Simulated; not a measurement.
# S5In2Co2, PBE: a self-consistent calculation at fixed positions

Program: an electronic-structure code (development build), plane waves with its own PAW datasets. The cell is a known structure type with other elements put in, then strained and with its atoms displaced. It was generated, and needn't be a real material.

## Input

Lengths are in Å, energies in eV and positions fractional. Keys for the starting density, mixing and convergence are left out.

```yaml
crystal:
  lattice:
    - [3.821917, 0.002384, 0.012713]
    - [-1.908894, 3.318432, -0.025045]
    - [-1.85934, 1.018902, 15.211464]
  atoms:
    - { symbol: S, position: [0.612885, 0.390479, 0.840617] }
    - { symbol: S, position: [0.556047, 0.598337, 0.393153] }
    - { symbol: S, position: [0.735853, 0.275243, 0.238957] }
    - { symbol: S, position: [0.010943, 0.995432, 0.013754] }
    - { symbol: S, position: [0.848508, 0.091882, 0.603359] }
    - { symbol: In, position: [0.140537, 0.902086, 0.317575] }
    - { symbol: In, position: [0.923415, 0.113989, 0.750063] }
    - { symbol: Co, position: [0.64256, 0.228099, 0.065455] }
    - { symbol: Co, position: [0.490868, 0.436156, 0.581507] }
kpoints:
  mp_grid: { grid: [5, 5, 2], shift: [0.5, 0.5, 0.0] }
magnetization:
  spin_polarized: false
scf:
  occupations: { method: fermi_dirac }
  lower_state_search: "off"
hamiltonian:
  pseudopotentials: { kind: paw }
  xc: pbe
basis:
  ecutwfc: 420
```

## Result

- Free energy: -25958.2141 eV per cell, -2884.2460 eV per atom (its zero depends on the PAW datasets)
- Energy extrapolated to zero smearing: -25958.0571 eV per cell
- Valence electrons: 90
- k-points at the start of the run: 26
- Spin: not polarised

Electrons near each atom are the smooth valence density's integral over a sphere (radii in Å: S 1.32, In 1.40, Co 1.39). The spheres may overlap, only waves up to 11 Å⁻¹ are summed, and the values aren't ionic charges.

| Atom | Electrons |
|---|---|
| S 1 | 5.22 |
| S 2 | 5.42 |
| S 3 | 5.40 |
| S 4 | 5.25 |
| S 5 | 5.65 |
| In 6 | 11.72 |
| In 7 | 11.59 |
| Co 8 | 16.39 |
| Co 9 | 16.66 |

Long-wave Fourier components of the smooth valence density, as its integral over the cell times exp(-iG·r), in electrons:

| h k l | d, Å | Re | Im |
|---|---|---|---|
| 0 0 1 | 15.223 | -4.30 | 1.09 |
| 0 0 2 | 7.612 | 0.30 | -13.4 |
| 0 0 3 | 5.074 | 16.8 | -2.45 |
| 0 0 4 | 3.806 | -1.48 | -38.2 |
| 0 1 0 | 3.313 | 2.67 | -23.6 |
| 1 0 0 | 3.305 | -9.74 | 15.3 |
| 1 -1 -1 | 3.299 | -5.71 | -18.3 |
| 1 -1 0 | 3.281 | 8.35 | -11.9 |
| 1 0 -1 | 3.280 | 8.88 | 10.6 |
| 0 1 1 | 3.280 | 18.7 | -15.8 |
| 0 1 -1 | 3.197 | 3.46 | -5.12 |
| 1 0 1 | 3.183 | -0.10 | 10.9 |
| 1 -1 -2 | 3.170 | -0.31 | -7.34 |
| 1 -1 1 | 3.124 | -34.6 | 10.3 |

This state isn't known to be the ground state.
